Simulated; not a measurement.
# I2Cs2Br4, PBE: a self-consistent calculation at fixed positions

Program: an electronic-structure code (development build), plane waves with its own PAW datasets. The cell is a crystal's, with a point defect. It was generated, and needn't be a real material.

## Input

Lengths are in Å, energies in eV and positions fractional. Keys for the starting density, mixing and convergence are left out.

```yaml
crystal:
  lattice:
    - [-4.213151, 4.420954, 4.386995]
    - [4.302766, -4.608398, 4.645888]
    - [4.03911, 4.434357, -4.562149]
  atoms:
    - { symbol: I, position: [0.280131, 0.328592, 0.995678] }
    - { symbol: I, position: [0.657831, 0.62816, 0.941983] }
    - { symbol: Cs, position: [0.692561, 0.21363, 0.447028] }
    - { symbol: Cs, position: [0.18701, 0.754547, 0.491635] }
    - { symbol: Br, position: [0.230742, 0.226706, 0.430078] }
    - { symbol: Br, position: [0.203658, 0.801928, 0.042924] }
    - { symbol: Br, position: [0.805591, 0.79441, 0.575374] }
    - { symbol: Br, position: [0.788067, 0.184564, 0.958582] }
kpoints:
  mp_grid: { grid: [3, 3, 3], shift: [0.0, 0.0, 0.5] }
magnetization:
  spin_polarized: false
scf:
  occupations: { method: fermi_dirac }
  lower_state_search: "off"
hamiltonian:
  pseudopotentials: { kind: paw }
  xc: pbe
total_charge: 2
basis:
  ecutwfc: 420
```

## Result

- Free energy: -37510.0376 eV per cell, -4688.7547 eV per atom (its zero depends on the PAW datasets)
- Energy extrapolated to zero smearing: -37509.8044 eV per cell
- Valence electrons: 78
- k-points at the start of the run: 14
- Spin: not polarised

Electrons near each atom are the smooth valence density's integral over a sphere (radii in Å: I 1.40, Cs 1.40, Br 1.40). The spheres may overlap, only waves up to 11 Å⁻¹ are summed, and the values aren't ionic charges.

| Atom | Electrons |
|---|---|
| I 1 | 14.69 |
| I 2 | 14.70 |
| Cs 3 | 6.65 |
| Cs 4 | 6.65 |
| Br 5 | 5.74 |
| Br 6 | 5.77 |
| Br 7 | 5.76 |
| Br 8 | 5.75 |

Long-wave Fourier components of the smooth valence density, as its integral over the cell times exp(-iG·r), in electrons:

| h k l | d, Å | Re | Im |
|---|---|---|---|
| 0 1 -1 | 6.447 | -9.02 | 0.70 |
| 1 0 0 | 6.195 | -4.96 | -2.26 |
| 1 -1 0 | 6.191 | 17.7 | -2.35 |
| 0 1 0 | 6.182 | -8.87 | -2.12 |
| 1 0 -1 | 6.067 | -0.09 | -0.49 |
| 0 0 1 | 5.949 | 16.0 | 3.20 |
| 1 1 -1 | 4.513 | -8.89 | -6.17 |
| 1 -1 1 | 4.422 | 17.4 | 11.9 |
| 1 -1 -1 | 4.168 | 18.5 | -2.03 |
| 0 2 -1 | 3.722 | -1.41 | -2.22 |
| 1 -2 1 | 3.698 | -17.1 | -0.99 |
| 1 1 -2 | 3.619 | -9.67 | 3.34 |
| 2 -1 0 | 3.578 | -8.12 | -1.94 |
| 2 0 -1 | 3.576 | -9.83 | -1.20 |

This state isn't known to be the ground state.
